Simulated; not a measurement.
# BaB2O5Cu, r2SCAN: a self-consistent calculation at fixed positions

Program: an electronic-structure code (development build), plane waves with its own PAW datasets. The cell matches entry 1510883 of the Crystallography Open Database, at 0.987 times its volume per atom.

## Input

Lengths are in Å, energies in eV and positions fractional. Keys for the starting density, mixing and convergence are left out.

```yaml
crystal:
  lattice:
    - [3.22818996, 4.56227617, 0.0]
    - [3.22818996, -4.56227617, 0.0]
    - [0.42285555, 0.0, -3.93079542]
  atoms:
    - { symbol: Ba, position: [0.0, 0.0, 0.0] }
    - { symbol: B, position: [0.4879, 0.8705, 0.6] }
    - { symbol: B, position: [0.1295, 0.5121, 0.4] }
    - { symbol: O, position: [0.238, 0.762, 0.5] }
    - { symbol: O, position: [0.5411, 0.0853, 0.757] }
    - { symbol: O, position: [0.9147, 0.4589, 0.243] }
    - { symbol: O, position: [0.6666, 0.7608, 0.535] }
    - { symbol: O, position: [0.2392, 0.3334, 0.465] }
    - { symbol: Cu, position: [0.5898, 0.4102, 0.5] }
kpoints:
  mp_grid: { grid: [4, 4, 5], shift: [0.0, 0.0, 0.0] }
magnetization:
  spin_polarized: true
scf:
  occupations: { method: fermi_dirac }
hamiltonian:
  pseudopotentials: { kind: paw }
  xc: r2scan
basis:
  ecutwfc: 500
```

## Result

- Free energy: -15760.3385 eV per cell, -1751.1487 eV per atom (its zero depends on the PAW datasets)
- Energy extrapolated to zero smearing: -15760.3384 eV per cell
- Valence electrons: 65
- k-points at the start of the run: 27
- Spin: collinear
- Total spin moment of the cell: about 1.0 μB

Electrons near each atom are the smooth valence density's integral over a sphere (radii in Å: Ba 1.40, B 1.15, O 0.95, Cu 1.40). The spheres may overlap, only waves up to 11 Å⁻¹ are summed, and the values aren't ionic charges. The spin moments are the program's own, from other spheres that don't overlap.

| Atom | Electrons | Spin moment, μB |
|---|---|---|
| Ba 1 | 7.35 | 0.00 |
| B 2 | 5.45 | 0.00 |
| B 3 | 5.45 | 0.00 |
| O 4 | 6.03 | 0.00 |
| O 5 | 5.91 | 0.05 |
| O 6 | 5.91 | 0.05 |
| O 7 | 5.94 | 0.07 |
| O 8 | 5.94 | 0.07 |
| Cu 9 | 19.16 | 0.67 |

Long-wave Fourier components of the smooth valence density, as its integral over the cell times exp(-iG·r), in electrons:

| h k l | d, Å | Re | Im |
|---|---|---|---|
| 0 1 0 | 5.250 | -10.9 | -5.51 |
| 1 0 0 | 5.250 | -10.9 | 5.51 |
| 1 -1 0 | 4.562 | 3.49 | -10.2 |
| 0 0 1 | 3.931 | -28.2 | 0.00 |
| 0 1 1 | 3.288 | 17.4 | 12.3 |
| 1 0 1 | 3.288 | 17.4 | -12.3 |
| 1 1 0 | 3.210 | 6.63 | 0.00 |
| 0 1 -1 | 3.022 | 18.7 | -8.50 |
| 1 0 -1 | 3.022 | 18.7 | 8.50 |
| 1 -1 1 | 2.978 | -4.74 | 7.33 |
| 1 -1 -1 | 2.978 | -4.74 | 7.33 |
| 1 -2 0 | 2.749 | 4.41 | 13.7 |
| 2 -1 0 | 2.749 | 4.41 | 13.7 |
| 1 1 1 | 2.628 | -11.5 | 0.00 |

This state isn't known to be the ground state.
